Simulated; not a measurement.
# Dy2Fe2O6, PBE: a self-consistent calculation at fixed positions

Program: an electronic-structure code (development build), plane waves with its own PAW datasets. The cell is a known structure type with other elements put in, then strained and with its atoms displaced. It was generated, and needn't be a real material.

## Input

Lengths are in Å, energies in eV and positions fractional. Keys for the starting density, mixing and convergence are left out.

```yaml
crystal:
  lattice:
    - [2.724353, 1.569484, 4.413909]
    - [-2.713607, 1.568036, 4.407794]
    - [0.004119, -3.144658, 4.413394]
  atoms:
    - { symbol: Dy, position: [0.334347, 0.22422, 0.211318] }
    - { symbol: Dy, position: [0.679765, 0.815746, 0.733565] }
    - { symbol: Fe, position: [0.026799, 0.055779, 0.977958] }
    - { symbol: Fe, position: [0.515711, 0.464622, 0.513848] }
    - { symbol: O, position: [0.29078, 0.181436, 0.791995] }
    - { symbol: O, position: [0.733222, 0.305604, 0.228106] }
    - { symbol: O, position: [0.19273, 0.77887, 0.276148] }
    - { symbol: O, position: [0.684638, 0.763153, 0.26676] }
    - { symbol: O, position: [0.282367, 0.689528, 0.798355] }
    - { symbol: O, position: [0.819557, 0.302714, 0.69748] }
kpoints:
  mp_grid: { grid: [4, 4, 4], shift: [0.5, 0.5, 0.5] }
magnetization:
  spin_polarized: false
scf:
  occupations: { method: fermi_dirac }
  lower_state_search: "off"
hamiltonian:
  pseudopotentials: { kind: paw }
  xc: pbe
basis:
  ecutwfc: 420
```

## Result

- Free energy: -33571.7360 eV per cell, -3357.1736 eV per atom (its zero depends on the PAW datasets)
- Energy extrapolated to zero smearing: -33570.9172 eV per cell
- Valence electrons: 108
- k-points at the start of the run: 32
- Spin: not polarised

Electrons near each atom are the smooth valence density's integral over a sphere (radii in Å: Dy 1.40, Fe 1.40, O 0.95). The spheres may overlap, only waves up to 11 Å⁻¹ are summed, and the values aren't ionic charges.

| Atom | Electrons |
|---|---|
| Dy 1 | 17.89 |
| Dy 2 | 17.98 |
| Fe 3 | 17.77 |
| Fe 4 | 17.10 |
| O 5 | 6.02 |
| O 6 | 5.74 |
| O 7 | 5.63 |
| O 8 | 5.66 |
| O 9 | 5.63 |
| O 10 | 5.66 |

Long-wave Fourier components of the smooth valence density, as its integral over the cell times exp(-iG·r), in electrons:

| h k l | d, Å | Re | Im |
|---|---|---|---|
| 0 0 1 | 4.442 | 2.61 | 2.77 |
| 1 0 0 | 4.441 | -15.8 | -0.60 |
| 0 1 0 | 4.433 | 6.41 | -7.85 |
| 1 1 1 | 4.412 | 3.85 | -5.92 |
| 1 0 1 | 3.841 | 7.03 | -8.90 |
| 1 1 0 | 3.837 | 4.09 | -5.30 |
| 0 1 1 | 3.836 | 7.31 | -3.43 |
| 1 0 -1 | 2.721 | 30.8 | -10.9 |
| 0 1 -1 | 2.720 | 33.5 | -7.98 |
| 1 -1 0 | 2.719 | 29.2 | -2.01 |
| 2 1 1 | 2.709 | 33.2 | -7.73 |
| 1 1 2 | 2.709 | 35.9 | 2.79 |
| 1 2 1 | 2.704 | 32.3 | -12.0 |
| 1 1 -1 | 2.320 | -8.32 | -4.20 |

This state isn't known to be the ground state.
